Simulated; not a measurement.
# CdCrF6, a composed functional: a self-consistent calculation at fixed positions

Program: an electronic-structure code (development build), plane waves with its own PAW datasets. The cell is strained, with displaced atoms. It was generated, and needn't be a real material.

## Input

Lengths are in Å, energies in eV and positions fractional. Keys for the starting density, mixing and convergence are left out.

```yaml
crystal:
  lattice:
    - [2.530217, 4.278397, -0.053768]
    - [-2.436787, 4.224454, 0.012287]
    - [-0.091436, -2.856144, 4.589553]
  atoms:
    - { symbol: Cd, position: [0.538265, 0.50163, 0.51942] }
    - { symbol: Cr, position: [0.996295, 0.976875, 0.007763] }
    - { symbol: F, position: [0.25151, 0.639156, 0.765402] }
    - { symbol: F, position: [0.958232, 0.236676, 0.820123] }
    - { symbol: F, position: [0.61917, 0.913552, 0.791338] }
    - { symbol: F, position: [0.748315, 0.383273, 0.237218] }
    - { symbol: F, position: [0.056045, 0.797963, 0.236349] }
    - { symbol: F, position: [0.351194, 0.053574, 0.172706] }
kpoints:
  mp_grid: { grid: [5, 5, 4], shift: [0.5, 0.5, 0.5] }
magnetization:
  spin_polarized: false
scf:
  occupations: { method: fermi_dirac }
  lower_state_search: "off"
hamiltonian:
  pseudopotentials: { kind: paw }
  xc: { exchange: r2scan, correlation: pbe }
basis:
  ecutwfc: 500
```

## Result

- Free energy: -16509.4835 eV per cell, -2063.6854 eV per atom (its zero depends on the PAW datasets)
- Energy extrapolated to zero smearing: -16509.3417 eV per cell
- Valence electrons: 76
- k-points at the start of the run: 50
- Spin: not polarised

Electrons near each atom are the smooth valence density's integral over a sphere (radii in Å: Cd 1.40, Cr 1.40, F 0.96). The spheres may overlap, only waves up to 11 Å⁻¹ are summed, and the values aren't ionic charges.

| Atom | Electrons |
|---|---|
| Cd 1 | 18.97 |
| Cr 2 | 15.91 |
| F 3 | 6.78 |
| F 4 | 6.79 |
| F 5 | 6.84 |
| F 6 | 6.80 |
| F 7 | 6.83 |
| F 8 | 6.81 |

Long-wave Fourier components of the smooth valence density, as its integral over the cell times exp(-iG·r), in electrons:

| h k l | d, Å | Re | Im |
|---|---|---|---|
| 0 0 1 | 4.574 | 3.89 | 1.43 |
| 1 0 0 | 4.096 | -1.17 | 2.71 |
| 0 1 0 | 4.078 | -0.34 | 3.12 |
| 1 1 -1 | 4.071 | -4.41 | 3.50 |
| 1 0 -1 | 3.707 | 24.9 | -0.45 |
| 1 1 0 | 3.599 | 27.8 | -5.68 |
| 0 1 -1 | 3.583 | 30.4 | 2.27 |
| 0 1 1 | 2.692 | 22.0 | -3.24 |
| 1 1 -2 | 2.682 | 15.6 | 0.48 |
| 1 0 1 | 2.653 | 20.3 | -6.50 |
| 2 1 -1 | 2.484 | 0.17 | -3.20 |
| 1 -1 0 | 2.482 | 8.51 | -4.17 |
| 1 2 -1 | 2.438 | 6.86 | 1.27 |
| 1 0 -2 | 2.347 | -1.93 | -2.26 |

This state isn't known to be the ground state.
